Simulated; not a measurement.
# Sb2Eu2Hg2F2, PBE: a self-consistent calculation at fixed positions

Program: an electronic-structure code (development build), plane waves with its own PAW datasets. The cell is a known structure type with other elements put in, then strained and with its atoms displaced. It was generated, and needn't be a real material.

## Input

Lengths are in Å, energies in eV and positions fractional. Keys for the starting density, mixing and convergence are left out.

```yaml
crystal:
  lattice:
    - [4.388842, -3.6e-05, -0.015687]
    - [-3.6e-05, 4.391036, 0.164629]
    - [-0.034327, 0.36024, 9.845272]
  atoms:
    - { symbol: Sb, position: [0.025081, 0.495573, 0.317668] }
    - { symbol: Sb, position: [0.48529, 0.019373, 0.685042] }
    - { symbol: Eu, position: [0.52108, 0.980611, 0.143844] }
    - { symbol: Eu, position: [0.016076, 0.496274, 0.854854] }
    - { symbol: Hg, position: [0.018518, 0.005289, 0.504358] }
    - { symbol: Hg, position: [0.482423, 0.499698, 0.499021] }
    - { symbol: F, position: [0.517649, 0.494487, 4.6e-05] }
    - { symbol: F, position: [0.99005, 9.3e-05, 0.992876] }
kpoints:
  mp_grid: { grid: [4, 4, 2], shift: [0.5, 0.0, 0.5] }
magnetization:
  spin_polarized: false
scf:
  occupations: { method: fermi_dirac }
  lower_state_search: "off"
hamiltonian:
  pseudopotentials: { kind: paw }
  xc: pbe
basis:
  ecutwfc: 420
```

## Result

- Free energy: -59737.9038 eV per cell, -7467.2380 eV per atom (its zero depends on the PAW datasets)
- Energy extrapolated to zero smearing: -59736.9764 eV per cell
- Valence electrons: 118
- k-points at the start of the run: 16
- Spin: not polarised

Electrons near each atom are the smooth valence density's integral over a sphere (radii in Å: Sb 1.40, Eu 1.40, Hg 1.40, F 0.96). The spheres may overlap, only waves up to 11 Å⁻¹ are summed, and the values aren't ionic charges.

| Atom | Electrons |
|---|---|
| Sb 1 | 13.23 |
| Sb 2 | 13.24 |
| Eu 3 | 14.67 |
| Eu 4 | 14.67 |
| Hg 5 | 18.72 |
| Hg 6 | 18.74 |
| F 7 | 6.68 |
| F 8 | 6.68 |

Long-wave Fourier components of the smooth valence density, as its integral over the cell times exp(-iG·r), in electrons:

| h k l | d, Å | Re | Im |
|---|---|---|---|
| 0 0 1 | 9.825 | -16.3 | 0.89 |
| 0 0 2 | 4.912 | 23.1 | 0.10 |
| 1 0 0 | 4.389 | -0.03 | -4.94 |
| 0 1 0 | 4.382 | -0.17 | -1.22 |
| 0 1 1 | 4.117 | 2.60 | 3.75 |
| 1 0 -1 | 4.018 | -1.73 | 6.24 |
| 1 0 1 | 3.997 | 1.43 | 5.40 |
| 0 1 -1 | 3.896 | -2.06 | -0.36 |
| 0 1 2 | 3.397 | 0.77 | -35.4 |
| 1 0 -2 | 3.284 | -2.65 | -34.2 |
| 0 0 3 | 3.275 | -16.3 | 0.92 |
| 1 0 2 | 3.261 | 2.82 | 33.1 |
| 0 1 -2 | 3.156 | -0.84 | 33.5 |
| 1 1 0 | 3.102 | -1.40 | 1.78 |

This state isn't known to be the ground state.
